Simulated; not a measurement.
# Si2Au2Yb2, r2SCAN: a self-consistent calculation at fixed positions

Program: an electronic-structure code (development build), plane waves with its own PAW datasets. The cell is disordered. It was generated, and needn't be a real material.

## Input

Lengths are in Å, energies in eV and positions fractional. Keys for the starting density, mixing and convergence are left out.

```yaml
crystal:
  lattice:
    - [4.007632, 0.385918, 0.558809]
    - [-0.924555, 5.510145, -0.430374]
    - [-0.092483, 0.98474, 5.433096]
  atoms:
    - { symbol: Si, position: [0.688281, 0.449636, 0.956112] }
    - { symbol: Si, position: [0.149013, 0.323343, 0.147304] }
    - { symbol: Au, position: [0.033124, 0.16546, 0.738834] }
    - { symbol: Au, position: [0.48436, 0.864064, 0.718371] }
    - { symbol: Yb, position: [0.601995, 0.980956, 0.191386] }
    - { symbol: Yb, position: [0.618199, 0.452517, 0.463005] }
kpoints:
  mp_grid: { grid: [5, 3, 4], shift: [0.0, 0.0, 0.0] }
magnetization:
  spin_polarized: false
scf:
  occupations: { method: fermi_dirac }
  lower_state_search: standard
hamiltonian:
  pseudopotentials: { kind: paw }
  xc: r2scan
basis:
  ecutwfc: 500
```

## Result

- Free energy: -55217.6764 eV per cell, -9202.9461 eV per atom (its zero depends on the PAW datasets)
- Energy extrapolated to zero smearing: -55217.5891 eV per cell
- Valence electrons: 94
- k-points at the start of the run: 31
- Spin: not polarised

Electrons near each atom are the smooth valence density's integral over a sphere (radii in Å: Si 1.40, Au 1.40, Yb 1.40). The spheres may overlap, only waves up to 11 Å⁻¹ are summed, and the values aren't ionic charges.

| Atom | Electrons |
|---|---|
| Si 1 | 3.66 |
| Si 2 | 3.64 |
| Au 3 | 18.10 |
| Au 4 | 18.01 |
| Yb 5 | 22.23 |
| Yb 6 | 22.27 |

Long-wave Fourier components of the smooth valence density, as its integral over the cell times exp(-iG·r), in electrons:

| h k l | d, Å | Re | Im |
|---|---|---|---|
| 0 1 0 | 5.549 | 15.9 | -8.86 |
| 0 0 1 | 5.435 | -12.9 | 6.40 |
| 0 1 1 | 4.127 | 21.0 | 6.73 |
| 1 0 0 | 4.009 | -29.0 | 20.0 |
| 0 1 -1 | 3.678 | 18.0 | 0.36 |
| 1 0 1 | 3.476 | 24.5 | 8.66 |
| 1 -1 0 | 3.407 | -3.80 | 15.2 |
| 1 1 0 | 3.112 | -2.90 | -21.3 |
| 1 0 -1 | 3.023 | -5.77 | -20.9 |
| 1 -1 1 | 2.958 | -18.8 | 23.3 |
| 1 1 1 | 2.934 | 7.84 | 19.3 |
| 1 -1 -1 | 2.821 | -2.82 | 6.58 |
| 0 2 0 | 2.774 | 21.5 | 14.9 |
| 0 0 2 | 2.718 | -17.7 | -9.64 |

This state isn't known to be the ground state.
